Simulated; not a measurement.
# CuC2N2S2Co, PBE: a self-consistent calculation at fixed positions

Program: an electronic-structure code (development build), plane waves with its own PAW datasets. The cell is a crystal's, with a point defect. It was generated, and needn't be a real material.

## Input

Lengths are in Å, energies in eV and positions fractional. Keys for the starting density, mixing and convergence are left out.

```yaml
crystal:
  lattice:
    - [4.04695, 0.045034, 0.01797]
    - [1.775719, 5.407031, 0.028317]
    - [0.578669, 1.177554, 6.036012]
  atoms:
    - { symbol: Cu, position: [0.003343, 0.997319, 0.997554] }
    - { symbol: C, position: [0.224838, 0.519577, 0.791542] }
    - { symbol: C, position: [0.775807, 0.485679, 0.213042] }
    - { symbol: "N", position: [0.852903, 0.279763, 0.158428] }
    - { symbol: "N", position: [0.160683, 0.713664, 0.84223] }
    - { symbol: S, position: [0.321606, 0.219238, 0.716738] }
    - { symbol: S, position: [0.669026, 0.782095, 0.282506] }
    - { symbol: Co, position: [0.055041, 0.980847, 0.536862] }
kpoints:
  mp_grid: { grid: [5, 4, 3], shift: [0.0, 0.0, 0.0] }
magnetization:
  spin_polarized: false
scf:
  occupations: { method: fermi_dirac, width: 0.1327 }
  lower_state_search: "off"
hamiltonian:
  pseudopotentials: { kind: paw }
  xc: pbe
basis:
  ecutwfc: 420
```

## Result

- Free energy: -14820.1251 eV per cell, -1852.5156 eV per atom (its zero depends on the PAW datasets)
- Energy extrapolated to zero smearing: -14819.8974 eV per cell
- Valence electrons: 66
- k-points at the start of the run: 31
- Spin: not polarised

Electrons near each atom are the smooth valence density's integral over a sphere (radii in Å: Cu 1.40, C 1.06, N 1.02, S 1.32, Co 1.39). The spheres may overlap, only waves up to 11 Å⁻¹ are summed, and the values aren't ionic charges.

| Atom | Electrons |
|---|---|
| Cu 1 | 18.71 |
| C 2 | 4.74 |
| C 3 | 4.51 |
| N 4 | 5.21 |
| N 5 | 5.43 |
| S 6 | 5.48 |
| S 7 | 5.48 |
| Co 8 | 16.09 |

Long-wave Fourier components of the smooth valence density, as its integral over the cell times exp(-iG·r), in electrons:

| h k l | d, Å | Re | Im |
|---|---|---|---|
| 0 0 1 | 6.029 | 7.04 | 3.81 |
| 0 1 0 | 5.284 | 25.8 | 2.15 |
| 0 1 1 | 4.422 | -0.16 | 2.09 |
| 1 0 0 | 3.829 | 31.0 | -5.37 |
| 1 1 0 | 3.691 | 27.5 | -3.42 |
| 0 1 -1 | 3.639 | 0.78 | -4.57 |
| 1 1 1 | 3.413 | -3.66 | 6.27 |
| 1 0 1 | 3.282 | 21.6 | 6.89 |
| 1 0 -1 | 3.184 | -9.22 | 0.86 |
| 0 0 2 | 3.014 | 14.6 | -5.13 |
| 1 1 -1 | 2.936 | 14.8 | -0.46 |
| 0 1 2 | 2.869 | 21.3 | -3.77 |
| 1 -1 0 | 2.725 | 21.2 | -5.49 |
| 0 2 0 | 2.642 | 19.4 | 2.94 |

This state isn't known to be the ground state.
